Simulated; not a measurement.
# Ti2O6Th, PBE +U: a self-consistent calculation at fixed positions

Program: an electronic-structure code (development build), plane waves with its own PAW datasets. The cell matches entry 2310475 of the Crystallography Open Database, at 1.010 times its volume per atom.

## Input

Lengths are in Å, energies in eV and positions fractional. Keys for the starting density, mixing and convergence are left out.

```yaml
crystal:
  lattice:
    - [4.92751169, 1.9184285, 0.0]
    - [4.92751169, -1.9184285, 0.0]
    - [3.40533099, 0.0, -6.18405225]
  atoms:
    - { symbol: Ti, position: [0.822, 0.822, 0.6055], spin: 1.0 }
    - { symbol: Ti, position: [0.178, 0.178, 0.3945], spin: 1.0 }
    - { symbol: O, position: [0.298, 0.298, 0.589] }
    - { symbol: O, position: [0.702, 0.702, 0.411] }
    - { symbol: Th, position: [0.0, 0.0, 0.0] }
    - { symbol: O, position: [0.974, 0.974, 0.686] }
    - { symbol: O, position: [0.026, 0.026, 0.314] }
    - { symbol: O, position: [0.66, 0.66, 0.883] }
    - { symbol: O, position: [0.34, 0.34, 0.117] }
kpoints:
  mp_grid: { grid: [5, 5, 3], shift: [0.5, 0.5, 0.5] }
magnetization:
  spin_polarized: true
scf:
  occupations: { method: fermi_dirac }
  lower_state_search: "off"
hamiltonian:
  pseudopotentials: { kind: paw }
  xc: pbe
  hubbard:
    projectors: all-electron-ortho-atomic
    sites: [{ species: Ti, l: d, u_eff: 1.58 }]
basis:
  ecutwfc: 420
```

## Result

- Free energy: -21649.7136 eV per cell, -2405.5237 eV per atom (its zero depends on the PAW datasets)
- Energy extrapolated to zero smearing: -21649.7136 eV per cell
- Valence electrons: 72
- k-points at the start of the run: 24
- Spin: collinear, with every site's spin moment under 0.01 μB

Electrons near each atom are the smooth valence density's integral over a sphere (radii in Å: Ti 1.40, O 0.95, Th 1.40). The spheres may overlap, only waves up to 11 Å⁻¹ are summed, and the values aren't ionic charges.

| Atom | Electrons |
|---|---|
| Ti 1 | 12.09 |
| Ti 2 | 12.09 |
| O 3 | 5.75 |
| O 4 | 5.75 |
| Th 5 | 8.59 |
| O 6 | 5.77 |
| O 7 | 5.77 |
| O 8 | 5.77 |
| O 9 | 5.77 |

Long-wave Fourier components of the smooth valence density, as its integral over the cell times exp(-iG·r), in electrons:

| h k l | d, Å | Re | Im |
|---|---|---|---|
| 0 0 1 | 6.184 | -13.0 | 0.00 |
| 1 1 1 | 4.785 | 7.51 | 0.00 |
| 1 1 0 | 4.316 | -7.58 | 0.00 |
| 0 1 0 | 3.506 | 13.4 | 0.00 |
| 1 0 0 | 3.506 | 13.4 | 0.00 |
| 1 1 2 | 3.410 | 20.1 | 0.00 |
| 0 1 1 | 3.344 | -16.3 | 0.00 |
| 1 0 1 | 3.344 | -16.3 | 0.00 |
| 0 0 2 | 3.092 | 6.13 | 0.00 |
| 1 1 -1 | 2.937 | 17.4 | 0.00 |
| 0 1 -1 | 2.822 | 3.49 | 0.00 |
| 1 0 -1 | 2.822 | 3.49 | 0.00 |
| 0 1 2 | 2.584 | -4.79 | 0.00 |
| 1 0 2 | 2.584 | -4.79 | 0.00 |

This state isn't known to be the ground state.
